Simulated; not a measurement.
# Cl6B2, PBE: a self-consistent calculation at fixed positions

Program: an electronic-structure code (development build), plane waves with its own PAW datasets. The cell is strained, with displaced atoms. It was generated, and needn't be a real material.

## Input

Lengths are in Å, energies in eV and positions fractional. Keys for the starting density, mixing and convergence are left out.

```yaml
crystal:
  lattice:
    - [3.07834, 5.241818, 0.140719]
    - [-3.000339, 5.196784, 0.151365]
    - [-0.011469, 0.181671, 6.427134]
  atoms:
    - { symbol: Cl, position: [0.05504, 0.301863, 0.298785] }
    - { symbol: Cl, position: [0.671995, 0.333494, 0.746419] }
    - { symbol: Cl, position: [0.631314, 0.04511, 0.283589] }
    - { symbol: Cl, position: [0.94928, 0.673342, 0.767258] }
    - { symbol: Cl, position: [0.341592, 0.602155, 0.269707] }
    - { symbol: Cl, position: [0.425815, 0.925686, 0.749688] }
    - { symbol: B, position: [0.311415, 0.357462, 0.27453] }
    - { symbol: B, position: [0.65491, 0.691212, 0.759196] }
kpoints:
  mp_grid: { grid: [4, 4, 3], shift: [0.0, 0.0, 0.0] }
magnetization:
  spin_polarized: false
scf:
  occupations: { method: fermi_dirac }
  lower_state_search: "off"
hamiltonian:
  pseudopotentials: { kind: paw }
  xc: pbe
basis:
  ecutwfc: 420
```

## Result

- Free energy: -6792.8960 eV per cell, -849.1120 eV per atom (its zero depends on the PAW datasets)
- Energy extrapolated to zero smearing: -6792.8960 eV per cell
- Valence electrons: 48
- k-points at the start of the run: 26
- Spin: not polarised

Electrons near each atom are the smooth valence density's integral over a sphere (radii in Å: Cl 1.28, B 1.15). The spheres may overlap, only waves up to 11 Å⁻¹ are summed, and the values aren't ionic charges.

| Atom | Electrons |
|---|---|
| Cl 1 | 6.33 |
| Cl 2 | 6.16 |
| Cl 3 | 6.25 |
| Cl 4 | 6.36 |
| Cl 5 | 6.52 |
| Cl 6 | 6.70 |
| B 7 | 3.66 |
| B 8 | 4.00 |

Long-wave Fourier components of the smooth valence density, as its integral over the cell times exp(-iG·r), in electrons:

| h k l | d, Å | Re | Im |
|---|---|---|---|
| 0 0 1 | 6.420 | -3.53 | 0.46 |
| 1 0 0 | 5.286 | -5.87 | 1.76 |
| 0 1 0 | 5.217 | -3.44 | -0.70 |
| 1 1 0 | 5.213 | -4.64 | 1.99 |
| 1 1 1 | 4.163 | 6.51 | -0.94 |
| 1 0 1 | 4.131 | -8.67 | -0.17 |
| 0 1 1 | 4.113 | -8.19 | 2.88 |
| 1 0 -1 | 4.032 | 9.03 | 1.52 |
| 0 1 -1 | 3.987 | 7.84 | 1.39 |
| 1 1 -1 | 3.940 | -5.43 | 1.04 |
| 0 0 2 | 3.210 | -24.3 | 5.88 |
| 1 -1 0 | 3.039 | -6.77 | 3.15 |
| 2 1 0 | 3.037 | -6.71 | -0.34 |
| 1 2 0 | 2.998 | -6.84 | -3.05 |

This state isn't known to be the ground state.
